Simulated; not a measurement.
# F6Cs3Ag, Hartree-Fock: a self-consistent calculation at fixed positions

Program: an electronic-structure code (development build), plane waves with its own PAW datasets. The cell is a known structure type with other elements put in, then strained and with its atoms displaced. It was generated, and needn't be a real material.

## Input

Lengths are in Å, energies in eV and positions fractional. Keys for the starting density, mixing and convergence are left out.

```yaml
crystal:
  lattice:
    - [0.105378, 4.688353, 4.439013]
    - [4.693684, 0.117991, 4.4264]
    - [4.889909, 4.871966, -0.078234]
  atoms:
    - { symbol: F, position: [0.763441, 0.219422, 0.239421] }
    - { symbol: F, position: [0.230957, 0.779265, 0.237699] }
    - { symbol: F, position: [0.221341, 0.78759, 0.741182] }
    - { symbol: F, position: [0.767175, 0.231498, 0.780821] }
    - { symbol: F, position: [0.214056, 0.240812, 0.775597] }
    - { symbol: F, position: [0.769751, 0.780057, 0.230145] }
    - { symbol: Cs, position: [0.492386, 0.502064, 0.492903] }
    - { symbol: Ag, position: [0.983865, 0.013558, 0.015874] }
    - { symbol: Cs, position: [0.244954, 0.231153, 0.279411] }
    - { symbol: Cs, position: [0.748719, 0.737646, 0.782346] }
kpoints:
  mp_grid: { grid: [2, 2, 2], shift: [0, 0, 0] }
magnetization:
  spin_polarized: false
scf:
  occupations: { method: gaussian, width: 0.0628 }
hamiltonian:
  pseudopotentials: { kind: paw }
  xc: hf
basis:
  ecutwfc: 420
```

## Result

The hybrid ran on the mesh above. Its free energy and density were then corrected to a 4×4×3 mesh, by adding the change that a PBE run showed between the two meshes.

- Free energy: -29148.7725 eV per cell, -2914.8773 eV per atom (its zero depends on the PAW datasets)
- Valence electrons: 88
- k-points at the start of the run: 8
- Spin: not polarised

Electrons near each atom are the smooth valence density's integral over a sphere (radii in Å: F 0.96, Cs 1.40, Ag 1.40). The spheres may overlap, only waves up to 11 Å⁻¹ are summed, and the values aren't ionic charges.

| Atom | Electrons |
|---|---|
| F 1 | 6.86 |
| F 2 | 6.83 |
| F 3 | 6.83 |
| F 4 | 6.82 |
| F 5 | 6.77 |
| F 6 | 6.77 |
| Cs 7 | 6.86 |
| Ag 8 | 17.72 |
| Cs 9 | 6.67 |
| Cs 10 | 6.67 |

Long-wave Fourier components of the smooth valence density, as its integral over the cell times exp(-iG·r), in electrons:

| h k l | d, Å | Re | Im |
|---|---|---|---|
| 0 0 1 | 5.527 | 13.6 | -1.97 |
| 1 1 1 | 5.402 | 13.8 | -1.81 |
| 1 0 0 | 5.255 | 15.4 | 1.48 |
| 0 1 0 | 5.235 | 16.4 | -1.46 |
| 0 1 1 | 4.731 | 22.8 | -4.35 |
| 1 0 1 | 4.714 | 23.2 | 4.95 |
| 1 1 0 | 4.471 | 23.9 | -0.66 |
| 1 1 2 | 3.451 | 12.6 | -4.65 |
| 1 0 -1 | 3.281 | 12.3 | 4.22 |
| 0 1 -1 | 3.266 | 12.3 | 1.29 |
| 1 -1 0 | 3.238 | 12.1 | 2.13 |
| 2 1 1 | 3.222 | 12.5 | 2.56 |
| 1 2 1 | 3.219 | 12.4 | -2.81 |
| 0 1 2 | 2.907 | 9.05 | -4.18 |

This state isn't known to be the ground state.
